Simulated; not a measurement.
# Fe6Ga6Y, r2SCAN: a self-consistent calculation at fixed positions

Program: an electronic-structure code (development build), plane waves with its own PAW datasets. The cell is a known structure type with other elements put in, then strained and with its atoms displaced. It was generated, and needn't be a real material.

## Input

Lengths are in Å, energies in eV and positions fractional. Keys for the starting density, mixing and convergence are left out.

```yaml
crystal:
  lattice:
    - [-0.092171, 0.009274, 5.250861]
    - [4.303394, -4.573361, 2.539887]
    - [4.315235, 4.494728, -2.695027]
  atoms:
    - { symbol: Fe, position: [0.492567, 0.757057, 0.751474] }
    - { symbol: Fe, position: [0.4941, 0.25165, 0.235969] }
    - { symbol: Ga, position: [0.328818, 0.162587, 0.834213] }
    - { symbol: Ga, position: [0.640364, 0.835131, 0.165747] }
    - { symbol: Ga, position: [0.97744, 0.350552, 0.339129] }
    - { symbol: Ga, position: [0.996962, 0.671755, 0.66796] }
    - { symbol: "Y", position: [0.024785, 0.993479, 0.997055] }
    - { symbol: Ga, position: [0.358929, 0.653514, 0.361861] }
    - { symbol: Ga, position: [0.63369, 0.341846, 0.644109] }
    - { symbol: Fe, position: [0.505943, 0.997816, 0.505811] }
    - { symbol: Fe, position: [0.986197, 0.012371, 0.477486] }
    - { symbol: Fe, position: [0.500218, 0.506215, 0.009166] }
    - { symbol: Fe, position: [0.991569, 0.495063, 0.987294] }
kpoints:
  mp_grid: { grid: [4, 3, 3], shift: [0.5, 0.5, 0.5] }
magnetization:
  spin_polarized: false
scf:
  occupations: { method: fermi_dirac }
  lower_state_search: "off"
hamiltonian:
  pseudopotentials: { kind: paw }
  xc: r2scan
basis:
  ecutwfc: 500
```

## Result

- Free energy: -53512.7737 eV per cell, -4116.3672 eV per atom (its zero depends on the PAW datasets)
- Energy extrapolated to zero smearing: -53512.3586 eV per cell
- Valence electrons: 185
- k-points at the start of the run: 18
- Spin: not polarised

Electrons near each atom are the smooth valence density's integral over a sphere (radii in Å: Fe 1.40, Ga 1.40, Y 1.40). The spheres may overlap, only waves up to 11 Å⁻¹ are summed, and the values aren't ionic charges.

| Atom | Electrons |
|---|---|
| Fe 1 | 15.70 |
| Fe 2 | 15.72 |
| Ga 3 | 12.16 |
| Ga 4 | 12.19 |
| Ga 5 | 12.02 |
| Ga 6 | 12.04 |
| Y 7 | 8.86 |
| Ga 8 | 12.12 |
| Ga 9 | 12.10 |
| Fe 10 | 15.65 |
| Fe 11 | 15.64 |
| Fe 12 | 15.66 |
| Fe 13 | 15.55 |

Long-wave Fourier components of the smooth valence density, as its integral over the cell times exp(-iG·r), in electrons:

| h k l | d, Å | Re | Im |
|---|---|---|---|
| 0 1 0 | 6.304 | -4.05 | 0.31 |
| 0 0 1 | 6.193 | -4.58 | -0.44 |
| 1 0 -1 | 4.554 | -6.06 | -4.19 |
| 1 0 0 | 4.549 | -24.5 | 0.34 |
| 0 1 -1 | 4.538 | -14.5 | -0.27 |
| 1 1 -1 | 4.537 | -19.6 | 0.83 |
| 1 1 0 | 4.413 | -3.27 | -3.67 |
| 0 1 1 | 4.307 | -40.4 | 0.33 |
| 1 -1 0 | 3.234 | -3.18 | 0.64 |
| 1 1 -2 | 3.195 | -3.05 | -2.71 |
| 1 -1 -1 | 3.192 | 0.20 | -1.65 |
| 1 2 -1 | 3.174 | -0.88 | 3.84 |
| 1 0 -2 | 3.158 | 1.00 | -9.82 |
| 1 0 1 | 3.153 | 0.80 | -1.86 |

This state isn't known to be the ground state.
